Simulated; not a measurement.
# LaCo2Si2, a composed functional: a self-consistent calculation at fixed positions

Program: an electronic-structure code (development build), plane waves with its own PAW datasets. The cell is a known structure type with other elements put in, then strained and with its atoms displaced. It was generated, and needn't be a real material.

## Input

Lengths are in Å, energies in eV and positions fractional. Keys for the starting density, mixing and convergence are left out.

```yaml
crystal:
  lattice:
    - [0.069987, 3.920948, 0.019763]
    - [3.939439, 0.069987, -0.084976]
    - [2.124747, 1.967551, -5.460302]
  atoms:
    - { symbol: La, position: [0.031278, 0.997508, 0.01213] }
    - { symbol: Co, position: [0.71843, 0.282303, 0.452623] }
    - { symbol: Co, position: [0.230813, 0.777676, 0.48604] }
    - { symbol: Si, position: [0.364327, 0.380708, 0.237975] }
    - { symbol: Si, position: [0.65198, 0.635275, 0.745991] }
kpoints:
  mp_grid: { grid: [5, 5, 4], shift: [0.0, 0.0, 0.5] }
magnetization:
  spin_polarized: false
scf:
  occupations: { method: methfessel_paxton, width: 0.0422 }
  lower_state_search: "off"
hamiltonian:
  pseudopotentials: { kind: paw }
  xc:
    exchange: { pbe: { weight: 1.0, kappa: 1.095, mu: 0.1925 } }
    correlation: lyp
basis:
  ecutwfc: 420
```

## Result

- Free energy: -17726.5883 eV per cell, -3545.3177 eV per atom (its zero depends on the PAW datasets)
- Energy extrapolated to zero smearing: -17726.5884 eV per cell
- Valence electrons: 53
- k-points at the start of the run: 50
- Spin: not polarised

Electrons near each atom are the smooth valence density's integral over a sphere (radii in Å: La 1.40, Co 1.39, Si 1.40). The spheres may overlap, only waves up to 11 Å⁻¹ are summed, and the values aren't ionic charges.

| Atom | Electrons |
|---|---|
| La 1 | 8.35 |
| Co 2 | 16.86 |
| Co 3 | 16.84 |
| Si 4 | 3.86 |
| Si 5 | 3.50 |

Long-wave Fourier components of the smooth valence density, as its integral over the cell times exp(-iG·r), in electrons:

| h k l | d, Å | Re | Im |
|---|---|---|---|
| 0 0 1 | 5.424 | -22.2 | -6.48 |
| 0 1 1 | 3.752 | 0.38 | -0.34 |
| 1 0 0 | 3.699 | 2.15 | -1.17 |
| 1 0 1 | 3.672 | 6.18 | -0.09 |
| 0 1 0 | 3.648 | 2.60 | 0.26 |
| 1 1 1 | 2.828 | -18.7 | -4.99 |
| 1 -1 0 | 2.728 | -17.6 | -8.91 |
| 0 1 2 | 2.723 | 9.01 | 0.54 |
| 0 0 2 | 2.712 | 23.1 | 8.12 |
| 1 0 -1 | 2.673 | 2.77 | -0.49 |
| 1 0 2 | 2.643 | -1.21 | -4.10 |
| 0 1 -1 | 2.606 | 6.56 | -0.86 |
| 1 1 2 | 2.532 | 23.7 | 6.88 |
| 1 1 0 | 2.484 | 25.1 | -1.10 |

This state isn't known to be the ground state.
